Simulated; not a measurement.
# V2F6, r2SCAN +U: a self-consistent calculation at fixed positions

Program: an electronic-structure code (development build), plane waves with its own PAW datasets. The cell is a known structure type with other elements put in, at an estimated volume. It was generated, and needn't be a real material.

## Input

Lengths are in Å, energies in eV and positions fractional. Keys for the starting density, mixing and convergence are left out.

```yaml
crystal:
  lattice:
    - [3.86250582, 0.0, 0.0]
    - [0.0, 3.86250582, 0.0]
    - [0.0, 0.0, 7.72501164]
  atoms:
    - { symbol: V, position: [0.0, 0.0, 0.0], spin: 2.0 }
    - { symbol: V, position: [0.0, 0.0, 0.5], spin: 2.0 }
    - { symbol: F, position: [0.5, 0.0, 0.0] }
    - { symbol: F, position: [0.5, 0.0, 0.5] }
    - { symbol: F, position: [0.0, 0.5, 0.0] }
    - { symbol: F, position: [0.0, 0.5, 0.5] }
    - { symbol: F, position: [0.0, 0.0, 0.25] }
    - { symbol: F, position: [0.0, 0.0, 0.75] }
kpoints:
  mp_grid: { grid: [5, 5, 3], shift: [0.0, 0.0, 0.0] }
magnetization:
  spin_polarized: true
scf:
  occupations: { method: fermi_dirac, width: 0.068 }
  lower_state_search: full
hamiltonian:
  pseudopotentials: { kind: paw }
  xc: r2scan
  hubbard:
    projectors: all-electron-ortho-atomic
    sites: [{ species: V, l: d, u_eff: 5.3 }]
basis:
  ecutwfc: 500
```

## Result

- Free energy: -10696.6123 eV per cell, -1337.0765 eV per atom (its zero depends on the PAW datasets)
- Energy extrapolated to zero smearing: -10696.6123 eV per cell
- Valence electrons: 68
- k-points at the start of the run: 38 (the crystal's symmetry wasn't imposed)
- Spin: collinear
- Total spin moment of the cell: about 0.0 μB

Electrons near each atom are the smooth valence density's integral over a sphere (radii in Å: V 1.40, F 0.96). The spheres may overlap, only waves up to 11 Å⁻¹ are summed, and the values aren't ionic charges. The spin moments are the program's own, from other spheres that don't overlap.

| Atom | Electrons | Spin moment, μB |
|---|---|---|
| V 1 | 12.76 | -1.56 |
| V 2 | 12.76 | 1.56 |
| F 3 | 6.82 | -0.01 |
| F 4 | 6.82 | 0.01 |
| F 5 | 6.82 | -0.01 |
| F 6 | 6.82 | 0.01 |
| F 7 | 6.82 | 0.00 |
| F 8 | 6.82 | 0.00 |

Long-wave Fourier components of the smooth valence density, as the integral over the cell of the density times exp(-iG·r), in electrons:

| h k l | d, Å | Re | Im |
|---|---|---|---|
| 0 0 2 | 3.862 | 30.8 | 0.00 |
| 0 1 0 | 3.862 | 30.8 | 0.00 |
| 1 0 0 | 3.862 | 30.8 | 0.00 |
| 0 1 1 | 3.455 | -0.05 | 0.00 |
| 0 1 -1 | 3.455 | 0.05 | 0.00 |
| 0 1 2 | 2.731 | 4.67 | 0.00 |
| 0 1 -2 | 2.731 | 4.67 | 0.00 |
| 1 0 2 | 2.731 | 4.57 | 0.00 |
| 1 0 -2 | 2.731 | 4.77 | 0.00 |
| 1 1 0 | 2.731 | 4.67 | 0.00 |
| 1 -1 0 | 2.731 | 4.67 | 0.00 |
| 1 1 1 | 2.575 | 0.06 | 0.00 |
| 1 1 -1 | 2.575 | 0.10 | 0.00 |
| 1 -1 1 | 2.575 | -0.06 | 0.00 |

This state isn't known to be the ground state.
